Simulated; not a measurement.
# HoS2Na, r2SCAN: a self-consistent calculation at fixed positions

Program: an electronic-structure code (development build), plane waves with its own PAW datasets. The cell is strained, with displaced atoms. It was generated, and needn't be a real material.

## Input

Lengths are in Å, energies in eV and positions fractional. Keys for the starting density, mixing and convergence are left out.

```yaml
crystal:
  lattice:
    - [1.974578, 3.360331, -0.043129]
    - [-2.02677, 3.390465, -0.052597]
    - [0.03323, -2.342678, 6.416947]
  atoms:
    - { symbol: Ho, position: [0.943118, 0.028057, 0.017542] }
    - { symbol: S, position: [0.256697, 0.315063, 0.801299] }
    - { symbol: S, position: [0.737922, 0.693273, 0.248113] }
    - { symbol: Na, position: [0.540986, 0.464758, 0.48823] }
kpoints:
  mp_grid: { grid: [5, 5, 3], shift: [0.5, 0.0, 0.5] }
magnetization:
  spin_polarized: false
scf:
  occupations: { method: fermi_dirac, width: 0.0491 }
  lower_state_search: standard
hamiltonian:
  pseudopotentials: { kind: paw }
  xc: r2scan
basis:
  ecutwfc: 500
```

## Result

- Free energy: -14635.4330 eV per cell, -3658.8583 eV per atom (its zero depends on the PAW datasets)
- Energy extrapolated to zero smearing: -14635.3642 eV per cell
- Valence electrons: 42
- k-points at the start of the run: 38
- Spin: not polarised

Electrons near each atom are the smooth valence density's integral over a sphere (radii in Å: Ho 1.40, S 1.32, Na 1.40). The spheres may overlap, only waves up to 11 Å⁻¹ are summed, and the values aren't ionic charges.

| Atom | Electrons |
|---|---|
| Ho 1 | 18.98 |
| S 2 | 5.46 |
| S 3 | 5.48 |
| Na 4 | 8.33 |

Long-wave Fourier components of the smooth valence density, as the integral over the cell of the density times exp(-iG·r), in electrons:

| h k l | d, Å | Re | Im |
|---|---|---|---|
| 0 0 1 | 6.383 | 12.0 | -2.91 |
| 0 1 0 | 3.398 | 5.04 | -4.03 |
| 1 0 0 | 3.360 | 6.45 | 6.85 |
| 1 1 -1 | 3.339 | 8.68 | 5.17 |
| 0 1 -1 | 3.277 | 15.0 | -0.74 |
| 1 0 -1 | 3.231 | 13.1 | 3.13 |
| 0 0 2 | 3.192 | 15.1 | -0.34 |
| 1 1 0 | 3.154 | 15.2 | 2.33 |
| 1 1 -2 | 2.796 | 22.7 | 5.27 |
| 0 1 1 | 2.782 | 22.3 | -2.43 |
| 1 0 1 | 2.768 | 23.2 | 1.31 |
| 0 1 -2 | 2.593 | 6.04 | 0.10 |
| 1 0 -2 | 2.564 | 3.31 | 8.70 |
| 1 1 1 | 2.497 | 3.50 | 0.97 |

This state isn't known to be the ground state. Spin polarisation was switched off, and a magnetic state may lie much lower.
